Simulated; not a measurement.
# Co2CrGa, PBE: a self-consistent calculation at fixed positions

Program: an electronic-structure code (development build), plane waves with its own PAW datasets. The cell is a known structure type with other elements put in, at an estimated volume. It was generated, and needn't be a real material.

## Input

Lengths are in Å, energies in eV and positions fractional. Keys for the starting density, mixing and convergence are left out.

```yaml
crystal:
  lattice:
    - [0.0, 2.92705496, 2.92705496]
    - [2.92705496, 0.0, 2.92705496]
    - [2.92705496, 2.92705496, 0.0]
  atoms:
    - { symbol: Co, position: [0.0, 0.0, 0.0], spin: 2.11, spin_axis: [-0.07632, -0.747, 0.66043] }
    - { symbol: Co, position: [0.25, 0.25, 0.25], spin: 2.11, spin_axis: [0.63745, -0.76622, 0.08102] }
    - { symbol: Cr, position: [0.5, 0.5, 0.5], spin: 2.11, spin_axis: [0.70953, 0.47748, -0.51825] }
    - { symbol: Ga, position: [0.75, 0.75, 0.75] }
kpoints:
  mp_grid: { grid: [5, 5, 5], shift: [0.0, 0.0, 0.0] }
magnetization:
  noncollinear: true
  spin_orbit: false
scf:
  occupations: { method: fermi_dirac }
hamiltonian:
  pseudopotentials: { kind: paw }
  xc: pbe
basis:
  ecutwfc: 420
```

## Result

The moments were held by a constraint that the input above leaves out: spin_locking {"lock_directions": true}.

- Free energy: -17412.7558 eV per cell, -4353.1889 eV per atom (its zero depends on the PAW datasets)
- Energy extrapolated to zero smearing: -17412.6561 eV per cell
- Valence electrons: 61
- k-points at the start of the run: 14
- Spin: spinor wavefunctions
- Total spin moment of the cell: about (2.3, -0.7, -0.3) μB

Electrons near each atom are the smooth valence density's integral over a sphere (radii in Å: Co 1.39, Cr 1.40, Ga 1.40). The spheres may overlap, only waves up to 11 Å⁻¹ are summed, and the values aren't ionic charges. The spin moments are the program's own, under a smooth weight round each atom that overlaps its neighbours', so an atom can show some of a neighbour's spin and they needn't add up to the total.

| Atom | Electrons | Spin moment (x, y, z), μB |
|---|---|---|
| Co 1 | 16.94 | -0.07, -0.81, 0.70 |
| Co 2 | 16.90 | 0.80, -0.92, 0.08 |
| Cr 3 | 13.71 | 1.37, 0.92, -1.00 |
| Ga 4 | 12.58 | 0.03, 0.02, -0.02 |

Long-wave Fourier components of the smooth valence density, as the integral over the cell of the density times exp(-iG·r), in electrons:

| h k l | d, Å | Re | Im |
|---|---|---|---|
| 0 0 1 | 3.380 | 3.23 | -3.65 |
| 0 1 0 | 3.380 | 3.23 | -3.65 |
| 1 0 0 | 3.380 | 3.23 | -3.65 |
| 1 1 1 | 3.380 | 3.23 | 3.65 |
| 0 1 1 | 2.927 | 0.27 | 0.00 |
| 1 0 1 | 2.927 | 0.27 | 0.00 |
| 1 1 0 | 2.927 | 0.27 | 0.00 |
| 0 1 -1 | 2.070 | 33.5 | 0.00 |
| 1 0 -1 | 2.070 | 33.5 | 0.00 |
| 1 1 2 | 2.070 | 33.5 | 0.00 |
| 1 2 1 | 2.070 | 33.5 | 0.00 |
| 1 -1 0 | 2.070 | 33.5 | 0.00 |
| 2 1 1 | 2.070 | 33.5 | 0.00 |
| 0 1 2 | 1.765 | 2.80 | 2.24 |
